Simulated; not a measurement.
# As3CaZn, PBE: a self-consistent calculation at fixed positions

Program: an electronic-structure code (development build), plane waves with its own PAW datasets. The cell is a known structure type with other elements put in, then strained and with its atoms displaced. It was generated, and needn't be a real material.

## Input

Lengths are in Å, energies in eV and positions fractional. Keys for the starting density, mixing and convergence are left out.

```yaml
crystal:
  lattice:
    - [4.224335, 0.01288, -0.045026]
    - [0.01288, 4.226277, 0.094173]
    - [-0.045026, 0.094173, 4.253113]
  atoms:
    - { symbol: As, position: [0.501441, 0.995915, 0.008888] }
    - { symbol: As, position: [0.005055, 0.493664, 0.996524] }
    - { symbol: As, position: [0.998914, 0.994468, 0.487936] }
    - { symbol: Ca, position: [0.500582, 0.495647, 0.502542] }
    - { symbol: Zn, position: [0.003122, 0.990031, 0.994417] }
kpoints:
  mp_grid: { grid: [4, 4, 4], shift: [0.0, 0.0, 0.5] }
magnetization:
  spin_polarized: false
scf:
  occupations: { method: methfessel_paxton, width: 0.0152 }
  lower_state_search: "off"
hamiltonian:
  pseudopotentials: { kind: paw }
  xc: pbe
basis:
  ecutwfc: 420
```

## Result

- Free energy: -19698.4004 eV per cell, -3939.6801 eV per atom (its zero depends on the PAW datasets)
- Energy extrapolated to zero smearing: -19698.4004 eV per cell
- Valence electrons: 67
- k-points at the start of the run: 32
- Spin: not polarised

Electrons near each atom are the smooth valence density's integral over a sphere (radii in Å: As 1.40, Ca 1.40, Zn 1.40). The spheres may overlap, only waves up to 11 Å⁻¹ are summed, and the values aren't ionic charges.

| Atom | Electrons |
|---|---|
| As 1 | 14.66 |
| As 2 | 14.64 |
| As 3 | 14.63 |
| Ca 4 | 8.69 |
| Zn 5 | 13.46 |

Long-wave Fourier components of the smooth valence density, as its integral over the cell times exp(-iG·r), in electrons:

| h k l | d, Å | Re | Im |
|---|---|---|---|
| 0 0 1 | 4.249 | 14.7 | -0.87 |
| 1 0 0 | 4.224 | 14.7 | -0.36 |
| 0 1 0 | 4.223 | 14.6 | 0.66 |
| 0 1 1 | 3.064 | 4.05 | -1.17 |
| 1 0 -1 | 3.028 | 3.96 | -0.71 |
| 1 1 0 | 2.997 | 3.91 | 0.67 |
| 1 -1 0 | 2.976 | 3.90 | -0.08 |
| 1 0 1 | 2.964 | 3.91 | -0.26 |
| 0 1 -1 | 2.931 | 3.77 | 1.50 |
| 1 -1 -1 | 2.493 | -23.5 | 0.73 |
| 1 1 1 | 2.468 | -23.3 | -0.39 |
| 1 1 -1 | 2.430 | -23.0 | -0.33 |
| 1 -1 1 | 2.386 | -22.5 | 0.64 |
| 0 0 2 | 2.125 | 33.2 | 0.97 |

This state isn't known to be the ground state.
